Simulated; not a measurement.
# O8Cu2Cr4, PBE +U: a self-consistent calculation at fixed positions

Program: an electronic-structure code (development build), plane waves with its own PAW datasets. The cell matches entry 2310653 of the Crystallography Open Database, at 1.043 times its volume per atom.

## Input

Lengths are in Å, energies in eV and positions fractional. Keys for the starting density, mixing and convergence are left out.

```yaml
crystal:
  lattice:
    - [-3.06301048, 3.06301048, 3.94540091]
    - [3.06301048, -3.06301048, 3.94540091]
    - [3.06301048, 3.06301048, -3.94540091]
  atoms:
    - { symbol: O, position: [0.148, 0.4, 0.308] }
    - { symbol: O, position: [0.6, 0.908, 0.748] }
    - { symbol: O, position: [0.092, 0.84, 0.692] }
    - { symbol: O, position: [0.16, 0.852, 0.252] }
    - { symbol: O, position: [0.602, 0.41, 0.752] }
    - { symbol: O, position: [0.15, 0.398, 0.808] }
    - { symbol: O, position: [0.658, 0.85, 0.248] }
    - { symbol: O, position: [0.59, 0.342, 0.192] }
    - { symbol: Cu, position: [0.0, 0.0, 0.0] }
    - { symbol: Cu, position: [0.75, 0.25, 0.5] }
    - { symbol: Cr, position: [0.375, 0.65, 0.775] }
    - { symbol: Cr, position: [0.35, 0.125, 0.725] }
    - { symbol: Cr, position: [0.875, 0.6, 0.225] }
    - { symbol: Cr, position: [0.4, 0.625, 0.275] }
kpoints:
  mp_grid: { grid: [4, 4, 4], shift: [0.5, 0.5, 0.5] }
magnetization:
  spin_polarized: true
scf:
  occupations: { method: fermi_dirac }
hamiltonian:
  pseudopotentials: { kind: paw }
  xc: pbe
  hubbard:
    projectors: all-electron-ortho-atomic
    sites: [{ species: Cr, l: d, u_eff: 4.65 }]
total_charge: 1
basis:
  ecutwfc: 420
```

## Result

- Free energy: -31301.8022 eV per cell, -2235.8430 eV per atom (its zero depends on the PAW datasets)
- Energy extrapolated to zero smearing: -31301.7104 eV per cell
- Valence electrons: 141
- k-points at the start of the run: 32 (the crystal's symmetry wasn't imposed)
- Spin: collinear
- Total spin moment of the cell: about 9.0 μB

Electrons near each atom are the smooth valence density's integral over a sphere (radii in Å: O 0.95, Cu 1.40, Cr 1.40). The spheres may overlap, only waves up to 11 Å⁻¹ are summed, and the values aren't ionic charges. The spin moments are the program's own, from other spheres that don't overlap.

| Atom | Electrons | Spin moment, μB |
|---|---|---|
| O 1 | 5.68 | -0.21 |
| O 2 | 5.68 | -0.21 |
| O 3 | 5.68 | -0.21 |
| O 4 | 5.68 | -0.21 |
| O 5 | 5.68 | -0.21 |
| O 6 | 5.68 | -0.21 |
| O 7 | 5.68 | -0.21 |
| O 8 | 5.68 | -0.21 |
| Cu 9 | 18.77 | -0.71 |
| Cu 10 | 18.77 | -0.71 |
| Cr 11 | 13.66 | 2.52 |
| Cr 12 | 13.66 | 2.52 |
| Cr 13 | 13.66 | 2.52 |
| Cr 14 | 13.66 | 2.52 |

Long-wave Fourier components of the smooth valence density, as its integral over the cell times exp(-iG·r), in electrons:

| h k l | d, Å | Re | Im |
|---|---|---|---|
| 0 1 0 | 4.839 | -1.75 | 1.75 |
| 0 1 -1 | 4.839 | -1.75 | -1.75 |
| 1 0 0 | 4.839 | -1.75 | -1.75 |
| 1 0 -1 | 4.839 | -1.75 | 1.75 |
| 1 -1 1 | 3.063 | 28.3 | 0.00 |
| 1 -1 -1 | 3.063 | 28.3 | 0.00 |
| 0 2 -1 | 2.917 | 28.0 | -0.41 |
| 1 1 0 | 2.917 | 28.0 | 0.41 |
| 1 1 -2 | 2.917 | 28.0 | 0.41 |
| 2 0 -1 | 2.917 | 28.0 | -0.41 |
| 2 -1 0 | 2.588 | 19.9 | -25.5 |
| 2 -1 -1 | 2.588 | 25.5 | 19.9 |
| 0 1 1 | 2.588 | 19.9 | 25.5 |
| 0 1 -2 | 2.588 | 25.5 | -19.9 |

This state isn't known to be the ground state.
